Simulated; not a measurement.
# ISr2N, r2SCAN: a self-consistent calculation at fixed positions

Program: an electronic-structure code (development build), plane waves with its own PAW datasets. The cell matches entry 2215222 of the Crystallography Open Database, at 0.971 times its volume per atom.

## Input

Lengths are in Å, energies in eV and positions fractional. Keys for the starting density, mixing and convergence are left out.

```yaml
crystal:
  lattice:
    - [3.965763, 0.0, 0.0]
    - [-1.982882, 3.434457, 0.0]
    - [0.0, -2.289634, 7.609901]
  atoms:
    - { symbol: I, position: [0.0, 0.0, 0.0] }
    - { symbol: Sr, position: [0.22397, 0.44794, 0.67191] }
    - { symbol: Sr, position: [0.77603, 0.55206, 0.32809] }
    - { symbol: "N", position: [0.5, 0.0, 0.5] }
kpoints:
  mp_grid: { grid: [5, 6, 3], shift: [0.5, 0.5, 0.5] }
magnetization:
  spin_polarized: false
scf:
  occupations: { method: fermi_dirac, width: 0.0349 }
  lower_state_search: "off"
hamiltonian:
  pseudopotentials: { kind: paw }
  xc: r2scan
basis:
  ecutwfc: 500
```

## Result

- Free energy: -15028.2585 eV per cell, -3757.0646 eV per atom (its zero depends on the PAW datasets)
- Energy extrapolated to zero smearing: -15028.2585 eV per cell
- Valence electrons: 42
- k-points at the start of the run: 45
- Spin: not polarised

Electrons near each atom are the smooth valence density's integral over a sphere (radii in Å: I 1.40, Sr 1.40, N 1.02). The spheres may overlap, only waves up to 11 Å⁻¹ are summed, and the values aren't ionic charges.

| Atom | Electrons |
|---|---|
| I 1 | 15.23 |
| Sr 2 | 8.11 |
| Sr 3 | 8.11 |
| N 4 | 4.70 |

Long-wave Fourier components of the smooth valence density, as its integral over the cell times exp(-iG·r), in electrons:

| h k l | d, Å | Re | Im |
|---|---|---|---|
| 0 0 1 | 7.610 | 2.47 | 0.00 |
| 0 0 2 | 3.805 | 9.89 | 0.00 |
| 0 1 -1 | 3.396 | 8.92 | 0.00 |
| 1 0 0 | 3.396 | 8.92 | 0.00 |
| 1 -1 0 | 3.396 | 8.92 | 0.00 |
| 0 1 0 | 3.289 | 5.05 | 0.00 |
| 1 0 -1 | 3.289 | 5.05 | 0.00 |
| 1 -1 1 | 3.289 | 5.05 | 0.00 |
| 0 1 -2 | 2.943 | 20.8 | 0.00 |
| 1 0 1 | 2.943 | 20.8 | 0.00 |
| 1 -1 -1 | 2.943 | 20.8 | 0.00 |
| 0 1 1 | 2.745 | 12.2 | 0.00 |
| 1 0 -2 | 2.745 | 12.2 | 0.00 |
| 1 -1 2 | 2.745 | 12.2 | 0.00 |

This state isn't known to be the ground state.
